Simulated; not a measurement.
# C2V2, a composed functional: a self-consistent calculation at fixed positions

Program: an electronic-structure code (development build), plane waves with its own PAW datasets. The cell is a known structure type with other elements put in, at an estimated volume. It was generated, and needn't be a real material.

## Input

Lengths are in Å, energies in eV and positions fractional. Keys for the starting density, mixing and convergence are left out.

```yaml
crystal:
  lattice:
    - [3.13846292, 0.0, 0.0]
    - [1.56923146, -4.1356843, 0.0]
    - [0.0, 0.0, -3.01697355]
  atoms:
    - { symbol: C, position: [0.44, 0.12, 0.75] }
    - { symbol: C, position: [0.56, 0.88, 0.25] }
    - { symbol: V, position: [0.146, 0.708, 0.75], spin: 2.0 }
    - { symbol: V, position: [0.854, 0.292, 0.25], spin: 2.0 }
kpoints:
  mp_grid: { grid: [6, 4, 6], shift: [0, 0, 0] }
magnetization:
  spin_polarized: true
scf:
  occupations: { method: fermi_dirac }
hamiltonian:
  pseudopotentials: { kind: paw }
  xc:
    exchange: pbe
    correlation: pbe
    exx: { coeff: 0.243, omega: 0.208 }
basis:
  ecutwfc: 420
```

## Result

- Free energy: -6322.9320 eV per cell, -1580.7330 eV per atom (its zero depends on the PAW datasets)
- Energy extrapolated to zero smearing: -6322.9147 eV per cell
- Valence electrons: 34
- k-points at the start of the run: 56
- Spin: collinear
- Total spin moment of the cell: about 0.0 μB

Electrons near each atom are the smooth valence density's integral over a sphere (radii in Å: C 1.06, V 1.40). The spheres may overlap, only waves up to 11 Å⁻¹ are summed, and the values aren't ionic charges. The spin moments are the program's own, from other spheres that don't overlap.

| Atom | Electrons | Spin moment, μB |
|---|---|---|
| C 1 | 3.82 | -0.01 |
| C 2 | 3.82 | 0.01 |
| V 3 | 12.49 | 1.56 |
| V 4 | 12.49 | -1.56 |

Long-wave Fourier components of the smooth valence density, as the integral over the cell of the density times exp(-iG·r), in electrons:

| h k l | d, Å | Re | Im |
|---|---|---|---|
| 0 1 0 | 4.136 | -1.01 | 0.00 |
| 1 0 0 | 2.934 | 5.89 | 0.00 |
| 1 1 0 | 2.934 | 5.89 | 0.00 |
| 0 1 1 | 2.437 | -11.1 | 0.00 |
| 0 1 -1 | 2.437 | 11.1 | 0.00 |
| 1 0 1 | 2.103 | 10.6 | 0.00 |
| 1 0 -1 | 2.103 | -10.6 | 0.00 |
| 1 1 1 | 2.103 | -10.6 | 0.00 |
| 1 1 -1 | 2.103 | 10.6 | 0.00 |
| 1 2 0 | 2.071 | -11.9 | 0.00 |
| 1 -1 0 | 2.071 | -11.9 | 0.00 |
| 0 2 0 | 2.068 | -10.2 | 0.00 |
| 1 2 1 | 1.708 | -4.85 | 0.00 |
| 1 2 -1 | 1.708 | 4.85 | 0.00 |

This state isn't known to be the ground state.
